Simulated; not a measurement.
# I6Cs2Pt, PBE with spin-orbit coupling: a self-consistent calculation at fixed positions

Program: an electronic-structure code (development build), plane waves with its own PAW datasets. The cell is strained, with displaced atoms. It was generated, and needn't be a real material.

## Input

Lengths are in Å, energies in eV and positions fractional. Keys for the starting density, mixing and convergence are left out.

```yaml
crystal:
  lattice:
    - [-0.3229, 5.702483, 5.582104]
    - [5.461695, -0.175557, 5.434761]
    - [5.421668, 5.515113, -0.13553]
  atoms:
    - { symbol: I, position: [0.804793, 0.244393, 0.224721] }
    - { symbol: I, position: [0.238302, 0.786668, 0.215814] }
    - { symbol: I, position: [0.244772, 0.763915, 0.741004] }
    - { symbol: I, position: [0.769118, 0.247551, 0.791418] }
    - { symbol: I, position: [0.254938, 0.276733, 0.716348] }
    - { symbol: I, position: [0.729549, 0.792615, 0.214457] }
    - { symbol: Cs, position: [0.279722, 0.237699, 0.232969] }
    - { symbol: Cs, position: [0.807746, 0.707273, 0.716854] }
    - { symbol: Pt, position: [0.986649, 0.028157, 0.999752] }
kpoints:
  mp_grid: { grid: [3, 3, 3], shift: [0.0, 0.0, 0.0] }
magnetization:
  noncollinear: true
  spin_orbit: true
scf:
  occupations: { method: fermi_dirac }
hamiltonian:
  pseudopotentials: { kind: paw_fr }
  xc: pbe
basis:
  ecutwfc: 420
```

## Result

- Free energy: -69009.4511 eV per cell, -7667.7168 eV per atom (its zero depends on the PAW datasets)
- Energy extrapolated to zero smearing: -69009.4213 eV per cell
- Valence electrons: 138
- k-points at the start of the run: 14
- Spin: spinor wavefunctions, with every site's spin moment under 0.01 μB

Electrons near each atom are the smooth valence density's integral over a sphere (radii in Å: I 1.40, Cs 1.40, Pt 1.40). The spheres may overlap, only waves up to 11 Å⁻¹ are summed, and the values aren't ionic charges.

| Atom | Electrons |
|---|---|
| I 1 | 15.19 |
| I 2 | 15.12 |
| I 3 | 15.06 |
| I 4 | 15.25 |
| I 5 | 15.06 |
| I 6 | 15.08 |
| Cs 7 | 6.69 |
| Cs 8 | 6.70 |
| Pt 9 | 17.10 |

Long-wave Fourier components of the smooth valence density, as the integral over the cell of the density times exp(-iG·r), in electrons:

| h k l | d, Å | Re | Im |
|---|---|---|---|
| 1 0 0 | 6.746 | 23.3 | -0.14 |
| 0 1 0 | 6.512 | 21.4 | -3.75 |
| 0 0 1 | 6.458 | 24.0 | 0.02 |
| 1 1 1 | 6.249 | 19.4 | -2.24 |
| 1 0 1 | 5.688 | 31.7 | 10.3 |
| 0 1 1 | 5.589 | 31.7 | -12.8 |
| 1 1 0 | 5.571 | 30.8 | -4.17 |
| 1 -1 0 | 4.121 | -3.28 | 7.00 |
| 1 0 -1 | 4.049 | -1.62 | 7.70 |
| 0 1 -1 | 3.981 | 1.13 | 6.92 |
| 2 1 1 | 3.979 | -2.34 | -5.76 |
| 1 1 2 | 3.865 | -0.99 | 10.1 |
| 1 2 1 | 3.850 | -3.85 | -1.13 |
| 2 0 1 | 3.497 | 5.19 | 0.47 |

This state isn't known to be the ground state.
